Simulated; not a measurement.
# AgAsSe2, BLYP: a self-consistent calculation at fixed positions

Program: an electronic-structure code (development build), plane waves with its own PAW datasets. The cell matches entry 1509200 of the Crystallography Open Database, at 1.028 times its volume per atom.

## Input

Lengths are in Å, energies in eV and positions fractional. Keys for the starting density, mixing and convergence are left out.

```yaml
crystal:
  lattice:
    - [3.951698, 0.0, 0.0]
    - [-1.975849, 3.422271, 0.0]
    - [-1.975849, 1.140754, 6.855666]
  atoms:
    - { symbol: Ag, position: [0.5, 0.5, 0.5] }
    - { symbol: As, position: [0.0, 0.0, 0.0] }
    - { symbol: Se, position: [0.26, 0.74, 0.78] }
    - { symbol: Se, position: [0.74, 0.26, 0.22] }
kpoints:
  mp_grid: { grid: [5, 5, 3], shift: [0.5, 0.5, 0.0] }
magnetization:
  spin_polarized: false
scf:
  occupations: { method: fermi_dirac }
  lower_state_search: "off"
hamiltonian:
  pseudopotentials: { kind: paw }
  xc: blyp
basis:
  ecutwfc: 420
```

## Result

- Free energy: -23432.9722 eV per cell, -5858.2431 eV per atom (its zero depends on the PAW datasets)
- Energy extrapolated to zero smearing: -23432.9692 eV per cell
- Valence electrons: 66
- k-points at the start of the run: 24
- Spin: not polarised

Electrons near each atom are the smooth valence density's integral over a sphere (radii in Å: Ag 1.40, As 1.40, Se 1.40). The spheres may overlap, only waves up to 11 Å⁻¹ are summed, and the values aren't ionic charges.

| Atom | Electrons |
|---|---|
| Ag 1 | 17.82 |
| As 2 | 13.74 |
| Se 3 | 14.92 |
| Se 4 | 14.92 |

Long-wave Fourier components of the smooth valence density, as its integral over the cell times exp(-iG·r), in electrons:

| h k l | d, Å | Re | Im |
|---|---|---|---|
| 0 0 1 | 6.856 | 1.71 | 0.00 |
| 0 0 2 | 3.428 | 2.64 | 0.00 |
| 1 0 0 | 3.376 | -4.43 | 0.00 |
| 1 -1 -1 | 3.376 | -4.44 | 0.00 |
| 0 1 0 | 3.376 | -4.43 | 0.00 |
| 1 0 -1 | 3.247 | 1.12 | 0.00 |
| 0 1 1 | 3.247 | 1.12 | 0.00 |
| 1 -1 0 | 3.247 | 1.11 | 0.00 |
| 1 0 1 | 2.849 | 42.2 | 0.00 |
| 1 -1 -2 | 2.849 | 42.2 | 0.00 |
| 0 1 -1 | 2.849 | 42.2 | 0.00 |
| 0 1 2 | 2.631 | -8.45 | 0.00 |
| 1 0 -2 | 2.631 | -8.45 | 0.00 |
| 1 -1 1 | 2.631 | -8.45 | 0.00 |

This state isn't known to be the ground state.
